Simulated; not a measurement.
# VO3La, PBE +U: a self-consistent calculation at fixed positions

Program: an electronic-structure code (development build), plane waves with its own PAW datasets. The cell is a known structure type with other elements put in, at an estimated volume. It was generated, and needn't be a real material.

## Input

Lengths are in Å, energies in eV and positions fractional. Keys for the starting density, mixing and convergence are left out.

```yaml
crystal:
  lattice:
    - [4.08470154, 0.0, 0.0]
    - [0.0, 4.08470154, 0.0]
    - [0.0, 0.0, 4.08470154]
  atoms:
    - { symbol: V, position: [0.0, 0.0, 0.0], spin: 2.0 }
    - { symbol: O, position: [0.5, 0.0, 0.0] }
    - { symbol: O, position: [0.0, 0.5, 0.0] }
    - { symbol: O, position: [0.0, 0.0, 0.5] }
    - { symbol: La, position: [0.5, 0.5, 0.5] }
kpoints:
  mp_grid: { grid: [5, 5, 5], shift: [0.5, 0.5, 0.5] }
magnetization:
  spin_polarized: true
scf:
  occupations: { method: gaussian, width: 0.016 }
hamiltonian:
  pseudopotentials: { kind: paw }
  xc: pbe
  hubbard:
    projectors: all-electron-ortho-atomic
    sites: [{ species: V, l: d, u_eff: 6.46 }]
basis:
  ecutwfc: 420
```

## Result

- Free energy: -10867.3638 eV per cell, -2173.4728 eV per atom (its zero depends on the PAW datasets)
- Energy extrapolated to zero smearing: -10867.3638 eV per cell
- Valence electrons: 42
- k-points at the start of the run: 63 (the crystal's symmetry wasn't imposed)
- Spin: collinear
- Total spin moment of the cell: about 2.0 μB

Electrons near each atom are the smooth valence density's integral over a sphere (radii in Å: V 1.40, O 0.95, La 1.40). The spheres may overlap, only waves up to 11 Å⁻¹ are summed, and the values aren't ionic charges. The spin moments are the program's own, from other spheres that don't overlap.

| Atom | Electrons | Spin moment, μB |
|---|---|---|
| V 1 | 12.52 | 1.58 |
| O 2 | 5.68 | -0.01 |
| O 3 | 5.68 | -0.01 |
| O 4 | 5.68 | -0.01 |
| La 5 | 7.99 | 0.01 |

Eigenvalues of the Hubbard occupation matrices (spin up; spin down):

- V 1 3d: 0.10 0.23 0.23 0.99 0.99; 0.06 0.06 0.07 0.19 0.19

Long-wave Fourier components of the smooth valence density, as the integral over the cell of the density times exp(-iG·r), in electrons:

| h k l | d, Å | Re | Im |
|---|---|---|---|
| 0 0 1 | 4.085 | 9.05 | 0.00 |
| 0 1 0 | 4.085 | 9.05 | 0.00 |
| 1 0 0 | 4.085 | 9.05 | 0.00 |
| 0 1 1 | 2.888 | 7.21 | 0.00 |
| 0 1 -1 | 2.888 | 7.31 | 0.00 |
| 1 0 1 | 2.888 | 7.21 | 0.00 |
| 1 0 -1 | 2.888 | 7.31 | 0.00 |
| 1 1 0 | 2.888 | 7.31 | 0.00 |
| 1 -1 0 | 2.888 | 7.21 | 0.00 |
| 1 1 1 | 2.358 | -6.82 | 0.00 |
| 1 1 -1 | 2.358 | -6.73 | 0.00 |
| 1 -1 1 | 2.358 | -6.82 | 0.00 |
| 1 -1 -1 | 2.358 | -6.82 | 0.00 |
| 0 0 2 | 2.042 | 16.7 | 0.00 |

This state isn't known to be the ground state.
